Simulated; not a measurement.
# MgPt, a composed functional: a self-consistent calculation at fixed positions

Program: an electronic-structure code (development build), plane waves with its own PAW datasets. The cell is a known structure type with other elements put in, then strained and with its atoms displaced. It was generated, and needn't be a real material.

## Input

Lengths are in Å, energies in eV and positions fractional. Keys for the starting density, mixing and convergence are left out.

```yaml
crystal:
  lattice:
    - [3.011863, -0.003804, 0.013959]
    - [-0.003804, 2.998229, 0.005896]
    - [0.013959, 0.005896, 3.04421]
  atoms:
    - { symbol: Mg, position: [0.48528, 0.526006, 0.512933] }
    - { symbol: Pt, position: [0.018643, 0.003204, 0.020225] }
kpoints:
  mp_grid: { grid: [6, 6, 6], shift: [0.0, 0.5, 0.0] }
magnetization:
  spin_polarized: false
scf:
  occupations: { method: gaussian, width: 0.0176 }
  lower_state_search: "off"
hamiltonian:
  pseudopotentials: { kind: paw }
  xc: { exchange: r2scan, correlation: pbesol }
basis:
  ecutwfc: 500
```

## Result

- Free energy: -14480.0853 eV per cell, -7240.0427 eV per atom (its zero depends on the PAW datasets)
- Energy extrapolated to zero smearing: -14480.0851 eV per cell
- Valence electrons: 28
- k-points at the start of the run: 108
- Spin: not polarised

Electrons near each atom are the smooth valence density's integral over a sphere (radii in Å: Mg 1.40, Pt 1.40). The spheres may overlap, only waves up to 11 Å⁻¹ are summed, and the values aren't ionic charges.

| Atom | Electrons |
|---|---|
| Mg 1 | 9.69 |
| Pt 2 | 17.29 |

Long-wave Fourier components of the smooth valence density, as its integral over the cell times exp(-iG·r), in electrons:

| h k l | d, Å | Re | Im |
|---|---|---|---|
| 0 0 1 | 3.044 | 3.82 | -0.83 |
| 1 0 0 | 3.012 | 3.78 | -1.97 |
| 0 1 0 | 2.998 | 3.88 | 0.96 |
| 1 0 1 | 2.151 | 13.0 | -1.67 |
| 0 1 1 | 2.140 | 12.9 | -2.50 |
| 0 1 -1 | 2.132 | 13.0 | 0.27 |
| 1 0 -1 | 2.131 | 13.0 | 1.10 |
| 1 -1 0 | 2.128 | 12.8 | 0.82 |
| 1 1 0 | 2.122 | 12.9 | -1.39 |
| 1 1 1 | 1.748 | -0.47 | -0.48 |
| 1 -1 1 | 1.747 | -0.41 | -1.99 |
| 1 -1 -1 | 1.741 | -0.10 | -1.58 |
| 1 1 -1 | 1.733 | -0.42 | -0.10 |
| 0 0 2 | 1.522 | 7.90 | -1.61 |

This state isn't known to be the ground state.
